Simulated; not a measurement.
# Hg3Os3, a composed functional: a self-consistent calculation at fixed positions

Program: an electronic-structure code (development build), plane waves with its own PAW datasets. The cell is a known structure type with other elements put in, then strained and with its atoms displaced. It was generated, and needn't be a real material.

## Input

Lengths are in Å, energies in eV and positions fractional. Keys for the starting density, mixing and convergence are left out.

```yaml
crystal:
  lattice:
    - [3.99522, 0.075665, 0.092169]
    - [-1.932082, 3.189694, -0.104961]
    - [0.211211, -0.155792, 9.119267]
  atoms:
    - { symbol: Hg, position: [0.321712, 0.336466, 0.005163] }
    - { symbol: Hg, position: [0.648738, 0.019718, 0.656413] }
    - { symbol: Hg, position: [0.986042, 0.660467, 0.316154] }
    - { symbol: Os, position: [0.331065, 0.324486, 0.457486] }
    - { symbol: Os, position: [0.608925, 0.969729, 0.157087] }
    - { symbol: Os, position: [0.967854, 0.584492, 0.811707] }
kpoints:
  mp_grid: { grid: [5, 6, 2], shift: [0.0, 0.0, 0.0] }
magnetization:
  spin_polarized: false
scf:
  occupations: { method: gaussian, width: 0.0114 }
  lower_state_search: "off"
hamiltonian:
  pseudopotentials: { kind: paw }
  xc: { exchange: { rpbe: 0.85, pbe: 0.15 }, correlation: lda }
basis:
  ecutwfc: 420
```

## Result

- Free energy: -76200.2374 eV per cell, -12700.0396 eV per atom (its zero depends on the PAW datasets)
- Energy extrapolated to zero smearing: -76200.2369 eV per cell
- Valence electrons: 108
- k-points at the start of the run: 32
- Spin: not polarised

Electrons near each atom are the smooth valence density's integral over a sphere (radii in Å: Hg 1.40, Os 1.40). The spheres may overlap, only waves up to 11 Å⁻¹ are summed, and the values aren't ionic charges.

| Atom | Electrons |
|---|---|
| Hg 1 | 18.93 |
| Hg 2 | 18.99 |
| Hg 3 | 19.11 |
| Os 4 | 14.73 |
| Os 5 | 14.87 |
| Os 6 | 14.79 |

Long-wave Fourier components of the smooth valence density, as its integral over the cell times exp(-iG·r), in electrons:

| h k l | d, Å | Re | Im |
|---|---|---|---|
| 0 0 1 | 9.107 | 0.24 | -4.76 |
| 0 0 2 | 4.554 | -4.02 | -0.42 |
| 1 0 0 | 3.456 | -3.43 | -0.53 |
| 1 -1 0 | 3.333 | -5.95 | -0.39 |
| 1 0 1 | 3.254 | -9.85 | -7.88 |
| 0 1 0 | 3.224 | -4.03 | -3.70 |
| 1 0 -1 | 3.208 | 4.38 | -3.92 |
| 1 -1 1 | 3.191 | -1.47 | -3.77 |
| 0 1 -1 | 3.075 | -10.5 | -6.50 |
| 1 -1 -1 | 3.072 | 11.3 | 8.90 |
| 0 0 3 | 3.036 | 12.9 | -6.79 |
| 0 1 1 | 3.005 | 0.93 | -0.66 |
| 1 0 2 | 2.781 | -2.44 | 0.61 |
| 1 -1 2 | 2.768 | 57.2 | 13.5 |

This state isn't known to be the ground state.
